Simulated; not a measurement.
# Zn8Ti4, r2SCAN: a self-consistent calculation at fixed positions

Program: an electronic-structure code (development build), plane waves with its own PAW datasets. The cell is a known structure type with other elements put in, then strained and with its atoms displaced. It was generated, and needn't be a real material.

## Input

Lengths are in Å, energies in eV and positions fractional. Keys for the starting density, mixing and convergence are left out.

```yaml
crystal:
  lattice:
    - [2.312163, 4.218954, 0.050081]
    - [-2.380073, 4.258162, 0.026432]
    - [0.038834, 0.07254, 8.172542]
  atoms:
    - { symbol: Zn, position: [0.809697, 0.820664, 0.251712] }
    - { symbol: Zn, position: [0.193013, 0.65395, 0.757087] }
    - { symbol: Zn, position: [0.370368, 0.808802, 0.284103] }
    - { symbol: Zn, position: [0.152971, 0.189439, 0.741461] }
    - { symbol: Zn, position: [0.793925, 0.364333, 0.245821] }
    - { symbol: Zn, position: [0.626677, 0.241201, 0.752439] }
    - { symbol: Zn, position: [0.04231, 0.986463, 0.99725] }
    - { symbol: Zn, position: [0.037267, 0.945053, 0.48677] }
    - { symbol: Ti, position: [0.312099, 0.411354, 0.452403] }
    - { symbol: Ti, position: [0.664464, 0.635424, 0.956222] }
    - { symbol: Ti, position: [0.355931, 0.332803, 0.087257] }
    - { symbol: Ti, position: [0.65296, 0.671537, 0.55871] }
kpoints:
  mp_grid: { grid: [5, 4, 3], shift: [0.5, 0.5, 0.5] }
magnetization:
  spin_polarized: false
scf:
  occupations: { method: gaussian, width: 0.1287 }
  lower_state_search: "off"
hamiltonian:
  pseudopotentials: { kind: paw }
  xc: r2scan
basis:
  ecutwfc: 500
```

## Result

- Free energy: -36620.9115 eV per cell, -3051.7426 eV per atom (its zero depends on the PAW datasets)
- Energy extrapolated to zero smearing: -36620.8581 eV per cell
- Valence electrons: 144
- k-points at the start of the run: 30
- Spin: not polarised

Electrons near each atom are the smooth valence density's integral over a sphere (radii in Å: Zn 1.40, Ti 1.40). The spheres may overlap, only waves up to 11 Å⁻¹ are summed, and the values aren't ionic charges.

| Atom | Electrons |
|---|---|
| Zn 1 | 12.04 |
| Zn 2 | 12.15 |
| Zn 3 | 12.43 |
| Zn 4 | 11.81 |
| Zn 5 | 12.16 |
| Zn 6 | 12.09 |
| Zn 7 | 11.76 |
| Zn 8 | 12.11 |
| Ti 9 | 11.17 |
| Ti 10 | 10.93 |
| Ti 11 | 10.86 |
| Ti 12 | 10.97 |

Long-wave Fourier components of the smooth valence density, as its integral over the cell times exp(-iG·r), in electrons:

| h k l | d, Å | Re | Im |
|---|---|---|---|
| 0 0 1 | 8.171 | -2.94 | -2.55 |
| 1 1 0 | 4.238 | 17.6 | -2.90 |
| 0 1 0 | 4.134 | -3.58 | 6.12 |
| 0 0 2 | 4.086 | -12.4 | 1.55 |
| 1 0 0 | 4.076 | 1.89 | -3.95 |
| 1 1 1 | 3.790 | -4.88 | 0.92 |
| 1 1 -1 | 3.734 | 4.05 | -5.66 |
| 0 1 -1 | 3.689 | -10.2 | -5.00 |
| 0 1 1 | 3.688 | 11.9 | -8.42 |
| 1 0 1 | 3.673 | 10.6 | 6.32 |
| 1 0 -1 | 3.623 | -10.4 | 1.23 |
| 1 1 2 | 2.968 | 4.36 | 6.15 |
| 1 1 -2 | 2.915 | 0.05 | -7.16 |
| 1 0 2 | 2.911 | 6.26 | -2.27 |

This state isn't known to be the ground state.
